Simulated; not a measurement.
# In8Au4Ca4, a composed functional: a self-consistent calculation at fixed positions

Program: an electronic-structure code (development build), plane waves with its own PAW datasets. The cell is a slab in vacuum. It was generated, and needn't be a real material.

## Input

Lengths are in Å, energies in eV and positions fractional. Keys for the starting density, mixing and convergence are left out.

```yaml
crystal:
  lattice:
    - [4.601492, 0.0, 0.0]
    - [-0.00115, -7.63157, 0.0]
    - [0.0, 0.0, 27.11895981]
  atoms:
    - { symbol: In, position: [0.870273, 0.919238, 0.46849775] }
    - { symbol: In, position: [0.355382, 0.941271, 0.67932487] }
    - { symbol: In, position: [0.827135, 0.428755, 0.37034016] }
    - { symbol: In, position: [0.360217, 0.431621, 0.5722038] }
    - { symbol: In, position: [0.840893, 0.081682, 0.37472454] }
    - { symbol: In, position: [0.316512, 0.035006, 0.56240105] }
    - { symbol: In, position: [0.817586, 0.568531, 0.47422666] }
    - { symbol: In, position: [0.307565, 0.528595, 0.68656615] }
    - { symbol: Au, position: [0.833834, 0.756284, 0.31343385] }
    - { symbol: Au, position: [0.33962, 0.761433, 0.50622408] }
    - { symbol: Au, position: [0.331313, 0.262686, 0.33702088] }
    - { symbol: Au, position: [0.834978, 0.216133, 0.5385614] }
    - { symbol: Ca, position: [0.343933, 0.751702, 0.39996998] }
    - { symbol: Ca, position: [0.829453, 0.732115, 0.60044546] }
    - { symbol: Ca, position: [0.377973, 0.259444, 0.45544868] }
    - { symbol: Ca, position: [0.805126, 0.203244, 0.65412307] }
kpoints:
  mp_grid: { grid: [4, 3, 1], shift: [0.0, 0.0, 0.0] }
magnetization:
  spin_polarized: false
scf:
  occupations: { method: fermi_dirac }
  lower_state_search: "off"
hamiltonian:
  pseudopotentials: { kind: paw }
  xc: { exchange: r2scan, correlation: pbe }
efield:
  axis: 3
  dipole_correction: true
basis:
  ecutwfc: 500
```

## Result

- Free energy: -104827.5420 eV per cell, -6551.7214 eV per atom (its zero depends on the PAW datasets)
- Energy extrapolated to zero smearing: -104827.4056 eV per cell
- Valence electrons: 220
- k-points at the start of the run: 7
- Spin: not polarised

Electrons near each atom are the smooth valence density's integral over a sphere (radii in Å: In 1.40, Au 1.40, Ca 1.40). The spheres may overlap, only waves up to 11 Å⁻¹ are summed, and the values aren't ionic charges.

| Atom | Electrons |
|---|---|
| In 1 | 11.62 |
| In 2 | 11.39 |
| In 3 | 11.53 |
| In 4 | 11.42 |
| In 5 | 11.53 |
| In 6 | 11.58 |
| In 7 | 11.55 |
| In 8 | 11.30 |
| Au 9 | 17.71 |
| Au 10 | 18.02 |
| Au 11 | 17.80 |
| Au 12 | 17.91 |
| Ca 13 | 8.40 |
| Ca 14 | 8.32 |
| Ca 15 | 8.39 |
| Ca 16 | 8.35 |

Long-wave Fourier components of the smooth valence density, as the integral over the cell of the density times exp(-iG·r), in electrons:

| h k l | d, Å | Re | Im |
|---|---|---|---|
| 0 0 1 | 27.119 | -163 | -11.8 |
| 0 0 2 | 13.559 | 46.6 | 12.2 |
| 0 0 3 | 9.040 | 24.8 | 1.73 |
| 0 1 0 | 7.632 | 4.83 | -0.59 |
| 0 1 1 | 7.346 | -4.66 | 3.92 |
| 0 1 -1 | 7.346 | -5.95 | -0.48 |
| 0 0 4 | 6.780 | -11.2 | -20.8 |
| 0 1 2 | 6.651 | 4.88 | -3.62 |
| 0 1 -2 | 6.651 | 6.25 | 4.00 |
| 0 1 3 | 5.831 | 0.00 | -7.40 |
| 0 1 -3 | 5.831 | -8.36 | -14.1 |
| 0 0 5 | 5.424 | -36.3 | 30.9 |
| 0 1 4 | 5.069 | -12.4 | 21.4 |
| 0 1 -4 | 5.069 | 16.7 | 23.0 |

This state isn't known to be the ground state.
